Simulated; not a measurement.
# B2I, r2SCAN: a self-consistent calculation at fixed positions

Program: an electronic-structure code (development build), plane waves with its own PAW datasets. The cell is a known structure type with other elements put in, at an estimated volume. It was generated, and needn't be a real material.

## Input

Lengths are in Å, energies in eV and positions fractional. Keys for the starting density, mixing and convergence are left out.

```yaml
crystal:
  lattice:
    - [3.776014, 0.0, 0.0]
    - [-1.888007, 3.270124, 0.0]
    - [0.0, 0.0, 4.313632]
  atoms:
    - { symbol: B, position: [0.3333, 0.6667, 0.5] }
    - { symbol: B, position: [0.6666, 0.3333, 0.5] }
    - { symbol: I, position: [0.0, 0.0, 0.0] }
kpoints:
  mp_grid: { grid: [6, 6, 4], shift: [0.0, 0.0, 0.0] }
magnetization:
  spin_polarized: false
scf:
  occupations: { method: fermi_dirac }
  lower_state_search: "off"
hamiltonian:
  pseudopotentials: { kind: paw }
  xc: r2scan
basis:
  ecutwfc: 500
```

## Result

- Free energy: -7835.7335 eV per cell, -2611.9112 eV per atom (its zero depends on the PAW datasets)
- Energy extrapolated to zero smearing: -7835.7017 eV per cell
- Valence electrons: 23
- k-points at the start of the run: 39
- Spin: not polarised

Electrons near each atom are the smooth valence density's integral over a sphere (radii in Å: B 1.15, I 1.40). The spheres may overlap, only waves up to 11 Å⁻¹ are summed, and the values aren't ionic charges.

| Atom | Electrons |
|---|---|
| B 1 | 2.20 |
| B 2 | 2.20 |
| I 3 | 15.00 |

Long-wave Fourier components of the smooth valence density, as its integral over the cell times exp(-iG·r), in electrons:

| h k l | d, Å | Re | Im |
|---|---|---|---|
| 0 0 1 | 4.314 | 8.93 | 0.00 |
| 1 0 0 | 3.270 | 9.42 | 0.00 |
| 1 -1 0 | 3.270 | 9.42 | 0.00 |
| 0 1 0 | 3.270 | 9.42 | 0.00 |
| 1 0 1 | 2.606 | 9.75 | 0.00 |
| 1 0 -1 | 2.606 | 9.75 | 0.00 |
| 1 -1 1 | 2.606 | 9.75 | 0.00 |
| 1 -1 -1 | 2.606 | 9.75 | 0.00 |
| 0 1 1 | 2.606 | 9.75 | 0.00 |
| 0 1 -1 | 2.606 | 9.75 | 0.00 |
| 0 0 2 | 2.157 | 8.48 | 0.00 |
| 2 -1 0 | 1.888 | 6.28 | 0.00 |
| 1 1 0 | 1.888 | 6.28 | 0.00 |
| 1 -2 0 | 1.888 | 6.28 | 0.00 |

This state isn't known to be the ground state.
